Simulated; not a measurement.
# Sn4Li10, PBE: a self-consistent calculation at fixed positions

Program: an electronic-structure code (development build), plane waves with its own PAW datasets. The cell is strained, with displaced atoms. It was generated, and needn't be a real material.

## Input

Lengths are in Å, energies in eV and positions fractional. Keys for the starting density, mixing and convergence are left out.

```yaml
crystal:
  lattice:
    - [7.132935, 4.362798, -0.017681]
    - [-2.246271, 4.135251, 0.058828]
    - [2.324298, 1.518194, 6.789267]
  atoms:
    - { symbol: Sn, position: [0.429714, 0.530457, 0.21956] }
    - { symbol: Sn, position: [0.938067, 0.97862, 0.199539] }
    - { symbol: Sn, position: [0.079124, 0.014174, 0.76959] }
    - { symbol: Sn, position: [0.583306, 0.487252, 0.765904] }
    - { symbol: Li, position: [0.99025, 0.494597, 0.496878] }
    - { symbol: Li, position: [0.485054, 0.98801, 0.533562] }
    - { symbol: Li, position: [0.309355, 0.560914, 0.616058] }
    - { symbol: Li, position: [0.780246, 0.01782, 0.636626] }
    - { symbol: Li, position: [0.208428, 0.015873, 0.351883] }
    - { symbol: Li, position: [0.723919, 0.535385, 0.350576] }
    - { symbol: Li, position: [0.141185, 0.478523, 0.046707] }
    - { symbol: Li, position: [0.646077, 0.98516, 0.060197] }
    - { symbol: Li, position: [0.359662, 0.014245, 0.92018] }
    - { symbol: Li, position: [0.858903, 0.482764, 0.951593] }
kpoints:
  mp_grid: { grid: [3, 4, 3], shift: [0.5, 0.0, 0.0] }
magnetization:
  spin_polarized: false
scf:
  occupations: { method: fermi_dirac }
  lower_state_search: "off"
hamiltonian:
  pseudopotentials: { kind: paw }
  xc: pbe
basis:
  ecutwfc: 420
```

## Result

- Free energy: -26148.8749 eV per cell, -1867.7768 eV per atom (its zero depends on the PAW datasets)
- Energy extrapolated to zero smearing: -26148.8294 eV per cell
- Valence electrons: 86
- k-points at the start of the run: 19
- Spin: not polarised

Electrons near each atom are the smooth valence density's integral over a sphere (radii in Å: Sn 1.40, Li 1.40). The spheres may overlap, only waves up to 11 Å⁻¹ are summed, and the values aren't ionic charges.

| Atom | Electrons |
|---|---|
| Sn 1 | 12.23 |
| Sn 2 | 12.28 |
| Sn 3 | 12.27 |
| Sn 4 | 12.26 |
| Li 5 | 2.50 |
| Li 6 | 2.55 |
| Li 7 | 2.74 |
| Li 8 | 2.69 |
| Li 9 | 2.67 |
| Li 10 | 2.70 |
| Li 11 | 2.62 |
| Li 12 | 2.60 |
| Li 13 | 2.63 |
| Li 14 | 2.62 |

Long-wave Fourier components of the smooth valence density, as its integral over the cell times exp(-iG·r), in electrons:

| h k l | d, Å | Re | Im |
|---|---|---|---|
| 1 0 0 | 7.741 | 0.27 | -0.16 |
| 0 0 1 | 6.793 | 6.76 | 1.02 |
| 1 0 1 | 6.442 | 1.41 | -0.31 |
| 0 1 0 | 4.699 | 0.30 | 2.14 |
| 1 0 -1 | 4.359 | 2.40 | 1.50 |
| 1 1 0 | 4.087 | 28.7 | -3.94 |
| 2 0 1 | 4.086 | 29.2 | -1.18 |
| 1 -1 0 | 3.950 | 27.6 | -0.66 |
| 0 1 1 | 3.910 | 6.11 | 0.56 |
| 1 1 1 | 3.900 | 16.8 | 1.65 |
| 2 0 0 | 3.870 | 18.6 | -1.08 |
| 0 1 -1 | 3.821 | -3.39 | -1.69 |
| 1 -1 1 | 3.700 | 18.2 | -0.88 |
| 1 0 2 | 3.656 | 2.82 | -0.08 |

This state isn't known to be the ground state.
